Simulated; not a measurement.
# FeF3, r2SCAN: a self-consistent calculation at fixed positions

Program: an electronic-structure code (development build), plane waves with its own PAW datasets. The cell is a known structure type with other elements put in, at an estimated volume. It was generated, and needn't be a real material.

## Input

Lengths are in Å, energies in eV and positions fractional. Keys for the starting density, mixing and convergence are left out.

```yaml
crystal:
  lattice:
    - [3.80561919, 0.0, 0.0]
    - [0.0, 3.80561919, 0.0]
    - [0.0, 0.0, 3.80561919]
  atoms:
    - { symbol: Fe, position: [0.0, 0.0, 0.0], spin: 5.0 }
    - { symbol: F, position: [0.5, 0.0, 0.0] }
    - { symbol: F, position: [0.0, 0.5, 0.0] }
    - { symbol: F, position: [0.0, 0.0, 0.5] }
kpoints:
  mp_grid: { grid: [5, 5, 5], shift: [0.5, 0.5, 0.5] }
magnetization:
  spin_polarized: true
scf:
  occupations: { method: fermi_dirac }
hamiltonian:
  pseudopotentials: { kind: paw }
  xc: r2scan
basis:
  ecutwfc: 500
```

## Result

- Free energy: -6916.6397 eV per cell, -1729.1599 eV per atom (its zero depends on the PAW datasets)
- Energy extrapolated to zero smearing: -6916.6392 eV per cell
- Valence electrons: 37
- k-points at the start of the run: 10
- Spin: collinear
- Total spin moment of the cell: about 5.0 μB

Electrons near each atom are the smooth valence density's integral over a sphere (radii in Å: Fe 1.40, F 0.96). The spheres may overlap, only waves up to 11 Å⁻¹ are summed, and the values aren't ionic charges. The spin moments are the program's own, from other spheres that don't overlap.

| Atom | Electrons | Spin moment, μB |
|---|---|---|
| Fe 1 | 16.17 | 4.06 |
| F 2 | 6.79 | 0.19 |
| F 3 | 6.79 | 0.19 |
| F 4 | 6.79 | 0.19 |

Long-wave Fourier components of the smooth valence density, as its integral over the cell times exp(-iG·r), in electrons:

| h k l | d, Å | Re | Im |
|---|---|---|---|
| 0 0 1 | 3.806 | 18.3 | 0.00 |
| 0 1 0 | 3.806 | 18.3 | 0.00 |
| 1 0 0 | 3.806 | 18.3 | 0.00 |
| 0 1 1 | 2.691 | 5.22 | 0.00 |
| 0 1 -1 | 2.691 | 5.22 | 0.00 |
| 1 0 1 | 2.691 | 5.22 | 0.00 |
| 1 0 -1 | 2.691 | 5.22 | 0.00 |
| 1 1 0 | 2.691 | 5.22 | 0.00 |
| 1 -1 0 | 2.691 | 5.22 | 0.00 |
| 1 1 1 | 2.197 | -4.16 | 0.00 |
| 1 1 -1 | 2.197 | -4.16 | 0.00 |
| 1 -1 1 | 2.197 | -4.16 | 0.00 |
| 1 -1 -1 | 2.197 | -4.16 | 0.00 |
| 0 0 2 | 1.903 | 19.4 | 0.00 |

This state isn't known to be the ground state.
